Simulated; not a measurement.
# Ru3Yb, PBE with spin-orbit coupling: a self-consistent calculation at fixed positions

Program: an electronic-structure code (development build), plane waves with its own PAW datasets. The cell is a known structure type with other elements put in, at an estimated volume. It was generated, and needn't be a real material.

## Input

Lengths are in Å, energies in eV and positions fractional. Keys for the starting density, mixing and convergence are left out.

```yaml
crystal:
  lattice:
    - [4.074685, 0.0, 0.0]
    - [0.0, 4.074685, 0.0]
    - [0.0, 0.0, 4.074685]
  atoms:
    - { symbol: Ru, position: [0.0, 0.5, 0.5], spin: 2, spin_axis: [1.0, 0.0, 0.0] }
    - { symbol: Ru, position: [0.5, 0.0, 0.5], spin: 2, spin_axis: [1.0, 0.0, 0.0] }
    - { symbol: Ru, position: [0.5, 0.5, 0.0], spin: 2, spin_axis: [1.0, 0.0, 0.0] }
    - { symbol: Yb, position: [0.0, 0.0, 0.0], spin: 1, spin_axis: [1.0, 0.0, 0.0] }
kpoints:
  mp_grid: { grid: [5, 5, 5], shift: [0.5, 0.5, 0.5] }
magnetization:
  noncollinear: true
  spin_orbit: true
scf:
  occupations: { method: gaussian, width: 0.0295 }
hamiltonian:
  pseudopotentials: { kind: paw_fr }
  xc: pbe
basis:
  ecutwfc: 420
```

## Result

- Free energy: -31450.4793 eV per cell, -7862.6198 eV per atom (its zero depends on the PAW datasets)
- Energy extrapolated to zero smearing: -31450.4768 eV per cell
- Valence electrons: 72
- k-points at the start of the run: 18
- Spin: spinor wavefunctions
- Total spin moment of the cell: about (1.3, 0.0, 0.0) μB

Electrons near each atom are the smooth valence density's integral over a sphere (radii in Å: Ru 1.40, Yb 1.40). The spheres may overlap, only waves up to 11 Å⁻¹ are summed, and the values aren't ionic charges. The spin moments are the program's own, under a smooth weight round each atom that overlaps its neighbours', so an atom can show some of a neighbour's spin and they needn't add up to the total.

| Atom | Electrons | Spin moment (x, y, z), μB |
|---|---|---|
| Ru 1 | 15.05 | 0.28, 0.00, 0.00 |
| Ru 2 | 15.05 | 0.28, 0.00, 0.00 |
| Ru 3 | 15.05 | 0.28, 0.00, 0.00 |
| Yb 4 | 22.34 | 0.29, 0.00, 0.00 |

Long-wave Fourier components of the smooth valence density, as its integral over the cell times exp(-iG·r), in electrons:

| h k l | d, Å | Re | Im |
|---|---|---|---|
| 0 0 1 | 4.075 | 7.09 | 0.00 |
| 0 1 0 | 4.075 | 7.09 | 0.00 |
| 1 0 0 | 4.075 | 7.09 | 0.00 |
| 0 1 1 | 2.881 | 6.68 | 0.00 |
| 0 1 -1 | 2.881 | 6.68 | 0.00 |
| 1 0 1 | 2.881 | 6.67 | 0.00 |
| 1 0 -1 | 2.881 | 6.67 | 0.00 |
| 1 1 0 | 2.881 | 6.67 | 0.00 |
| 1 -1 0 | 2.881 | 6.67 | 0.00 |
| 1 1 1 | 2.353 | 35.7 | 0.00 |
| 1 1 -1 | 2.353 | 35.7 | 0.00 |
| 1 -1 1 | 2.353 | 35.7 | 0.00 |
| 1 -1 -1 | 2.353 | 35.7 | 0.00 |
| 0 0 2 | 2.037 | 29.8 | 0.00 |

This state isn't known to be the ground state.
